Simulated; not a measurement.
# Hg7Y7, a composed functional: a self-consistent calculation at fixed positions

Program: an electronic-structure code (development build), plane waves with its own PAW datasets. The cell is a slab in vacuum. It was generated, and needn't be a real material.

## Input

Lengths are in Å, energies in eV and positions fractional. Keys for the starting density, mixing and convergence are left out.

```yaml
crystal:
  lattice:
    - [3.776539, 0.0, 0.0]
    - [-0.027099, 3.778859, 0.0]
    - [0.0, 0.0, 35.041358]
  atoms:
    - { symbol: Hg, position: [0.014692, 0.019627, 0.080934] }
    - { symbol: Hg, position: [0.946712, 0.001541, 0.188962] }
    - { symbol: Hg, position: [0.971275, 0.017643, 0.295532] }
    - { symbol: Hg, position: [0.997908, 0.981822, 0.405442] }
    - { symbol: Hg, position: [0.001937, 0.939594, 0.518542] }
    - { symbol: Hg, position: [0.996777, 0.964447, 0.617877] }
    - { symbol: Hg, position: [0.994937, 0.996688, 0.726529] }
    - { symbol: "Y", position: [0.513948, 0.499333, 0.025376] }
    - { symbol: "Y", position: [0.44709, 0.478685, 0.132579] }
    - { symbol: "Y", position: [0.495368, 0.482789, 0.242038] }
    - { symbol: "Y", position: [0.496166, 0.46807, 0.349999] }
    - { symbol: "Y", position: [0.466764, 0.515548, 0.450791] }
    - { symbol: "Y", position: [0.504223, 0.481437, 0.564102] }
    - { symbol: "Y", position: [0.525014, 0.475847, 0.670153] }
kpoints:
  mp_grid: { grid: [5, 5, 1], shift: [0.5, 0.5, 0.0] }
magnetization:
  spin_polarized: false
scf:
  occupations: { method: fermi_dirac }
  lower_state_search: "off"
hamiltonian:
  pseudopotentials: { kind: paw }
  xc: { exchange: rpbe, correlation: lyp }
basis:
  ecutwfc: 420
```

## Result

- Free energy: -123678.4592 eV per cell, -8834.1757 eV per atom (its zero depends on the PAW datasets)
- Energy extrapolated to zero smearing: -123678.2001 eV per cell
- Valence electrons: 217
- k-points at the start of the run: 13
- Spin: not polarised

Electrons near each atom are the smooth valence density's integral over a sphere (radii in Å: Hg 1.40, Y 1.40). The spheres may overlap, only waves up to 11 Å⁻¹ are summed, and the values aren't ionic charges.

| Atom | Electrons |
|---|---|
| Hg 1 | 18.69 |
| Hg 2 | 18.68 |
| Hg 3 | 18.68 |
| Hg 4 | 18.74 |
| Hg 5 | 18.68 |
| Hg 6 | 18.70 |
| Hg 7 | 18.53 |
| Y 8 | 8.74 |
| Y 9 | 8.79 |
| Y 10 | 8.78 |
| Y 11 | 8.79 |
| Y 12 | 8.80 |
| Y 13 | 8.83 |
| Y 14 | 8.79 |

Long-wave Fourier components of the smooth valence density, as its integral over the cell times exp(-iG·r), in electrons:

| h k l | d, Å | Re | Im |
|---|---|---|---|
| 0 0 1 | 35.041 | -48.1 | -42.0 |
| 0 0 2 | 17.521 | -5.41 | -46.8 |
| 0 0 3 | 11.681 | 13.3 | -16.4 |
| 0 0 4 | 8.760 | -1.04 | -3.02 |
| 0 0 5 | 7.008 | -7.81 | -2.80 |
| 0 0 6 | 5.840 | -15.7 | -17.4 |
| 0 0 7 | 5.006 | 5.95 | -7.66 |
| 0 0 8 | 4.380 | -4.71 | -7.13 |
| 0 0 9 | 3.893 | -30.6 | 44.9 |
| 0 1 0 | 3.779 | 56.2 | 3.09 |
| 1 0 0 | 3.776 | 57.0 | 4.84 |
| 0 1 1 | 3.757 | -22.1 | -15.7 |
| 0 1 -1 | 3.757 | -10.4 | -3.82 |
| 1 0 1 | 3.755 | -14.9 | -5.46 |

This state isn't known to be the ground state.
